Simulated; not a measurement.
# TaAs2, a composed functional: a self-consistent calculation at fixed positions

Program: an electronic-structure code (development build), plane waves with its own PAW datasets. The cell is a known structure type with other elements put in, at an estimated volume. It was generated, and needn't be a real material.

## Input

Lengths are in Å, energies in eV and positions fractional. Keys for the starting density, mixing and convergence are left out.

```yaml
crystal:
  lattice:
    - [0.0, 3.019771, 3.019771]
    - [3.019771, 0.0, 3.019771]
    - [3.019771, 3.019771, 0.0]
  atoms:
    - { symbol: Ta, position: [0.0, 0.0, 0.0] }
    - { symbol: As, position: [0.25, 0.25, 0.25] }
    - { symbol: As, position: [0.75, 0.75, 0.75] }
kpoints:
  mp_grid: { grid: [3, 3, 3], shift: [0, 0, 0] }
magnetization:
  spin_polarized: false
scf:
  occupations: { method: fermi_dirac }
hamiltonian:
  pseudopotentials: { kind: paw }
  xc:
    exchange: pbe
    correlation: pbe
    exx: { coeff: 0.137, omega: 0.144 }
basis:
  ecutwfc: 420
```

## Result

The hybrid ran on the mesh above. Its free energy and density were then corrected to a 5×5×5 mesh, by adding the change that a PBE run showed between the two meshes.

- Free energy: -19645.2587 eV per cell, -6548.4196 eV per atom (its zero depends on the PAW datasets)
- Valence electrons: 43
- k-points at the start of the run: 4
- Spin: not polarised

Electrons near each atom are the smooth valence density's integral over a sphere (radii in Å: Ta 1.40, As 1.40). The spheres may overlap, only waves up to 11 Å⁻¹ are summed, and the values aren't ionic charges.

| Atom | Electrons |
|---|---|
| Ta 1 | 11.45 |
| As 2 | 14.38 |
| As 3 | 14.38 |

Long-wave Fourier components of the smooth valence density, as its integral over the cell times exp(-iG·r), in electrons:

| h k l | d, Å | Re | Im |
|---|---|---|---|
| 0 0 1 | 3.487 | 7.68 | 0.00 |
| 0 1 0 | 3.487 | 7.68 | 0.00 |
| 1 0 0 | 3.487 | 7.68 | 0.00 |
| 1 1 1 | 3.487 | 7.68 | 0.00 |
| 0 1 1 | 3.020 | -13.6 | 0.00 |
| 1 0 1 | 3.020 | -13.6 | 0.00 |
| 1 1 0 | 3.020 | -13.6 | 0.00 |
| 0 1 -1 | 2.135 | 19.2 | 0.00 |
| 1 0 -1 | 2.135 | 19.2 | 0.00 |
| 1 1 2 | 2.135 | 19.2 | 0.00 |
| 1 2 1 | 2.135 | 19.2 | 0.00 |
| 1 -1 0 | 2.135 | 19.2 | 0.00 |
| 2 1 1 | 2.135 | 19.2 | 0.00 |
| 0 1 2 | 1.821 | 2.69 | 0.00 |

This state isn't known to be the ground state.
